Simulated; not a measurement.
# Sr2O6NH3, PBE: a self-consistent calculation at fixed positions

Program: an electronic-structure code (development build), plane waves with its own PAW datasets. The cell is a slab in vacuum. It was generated, and needn't be a real material.

## Input

Lengths are in Å, energies in eV and positions fractional. Keys for the starting density, mixing and convergence are left out.

```yaml
crystal:
  lattice:
    - [6.817037, 0.0, 0.0]
    - [-3.51477, 6.793202, 0.0]
    - [0.0, 0.0, 15.96086]
  atoms:
    - { symbol: Sr, position: [0.691059, 0.406008, 0.048487] }
    - { symbol: Sr, position: [0.451803, 0.922965, 0.180858] }
    - { symbol: O, position: [0.266216, 0.155279, 0.118275] }
    - { symbol: O, position: [0.90307, 0.02743, 0.154276] }
    - { symbol: O, position: [0.053883, 0.305394, 0.077694] }
    - { symbol: "N", position: [0.073814, 0.158779, 0.115996] }
    - { symbol: O, position: [0.065674, 0.691534, 0.107763] }
    - { symbol: O, position: [0.561069, 0.029501, 0.018399] }
    - { symbol: O, position: [0.542743, 0.636243, 0.124707] }
    - { symbol: H, position: [0.055757, 0.806399, 0.077726] }
    - { symbol: H, position: [0.70443, 0.020074, 0.019639] }
    - { symbol: H, position: [0.407546, 0.524296, 0.153662] }
kpoints:
  mp_grid: { grid: [3, 3, 1], shift: [0.5, 0.0, 0.0] }
magnetization:
  spin_polarized: false
scf:
  occupations: { method: fermi_dirac }
  lower_state_search: "off"
hamiltonian:
  pseudopotentials: { kind: paw }
  xc: pbe
basis:
  ecutwfc: 420
```

## Result

- Free energy: -10923.2879 eV per cell, -910.2740 eV per atom (its zero depends on the PAW datasets)
- Energy extrapolated to zero smearing: -10923.2866 eV per cell
- Valence electrons: 64
- k-points at the start of the run: 5
- Spin: not polarised

Electrons near each atom are the smooth valence density's integral over a sphere (radii in Å: Sr 1.40, O 0.95, N 1.02, H 0.66). The spheres may overlap, only waves up to 11 Å⁻¹ are summed, and the values aren't ionic charges.

| Atom | Electrons |
|---|---|
| Sr 1 | 7.93 |
| Sr 2 | 7.93 |
| O 3 | 5.82 |
| O 4 | 5.86 |
| O 5 | 5.76 |
| N 6 | 6.10 |
| O 7 | 5.69 |
| O 8 | 5.70 |
| O 9 | 5.68 |
| H 10 | 0.92 |
| H 11 | 0.96 |
| H 12 | 0.92 |

Long-wave Fourier components of the smooth valence density, as its integral over the cell times exp(-iG·r), in electrons:

| h k l | d, Å | Re | Im |
|---|---|---|---|
| 0 0 1 | 15.961 | 47.3 | -36.6 |
| 0 0 2 | 7.980 | 12.0 | -47.1 |
| 0 1 0 | 6.793 | 9.80 | -5.54 |
| 0 1 1 | 6.251 | 4.48 | -14.5 |
| 0 1 -1 | 6.251 | 4.15 | 0.82 |
| 1 -1 0 | 6.131 | -2.04 | 2.87 |
| 1 0 0 | 6.055 | -2.77 | 0.06 |
| 1 -1 1 | 5.723 | 1.48 | -1.86 |
| 1 -1 -1 | 5.723 | -6.03 | 2.61 |
| 1 0 1 | 5.661 | -4.79 | 2.13 |
| 1 0 -1 | 5.661 | 2.30 | 1.67 |
| 0 0 3 | 5.320 | -14.4 | -30.9 |
| 0 1 2 | 5.173 | -7.86 | -13.6 |
| 0 1 -2 | 5.173 | -2.53 | -3.15 |

This state isn't known to be the ground state.
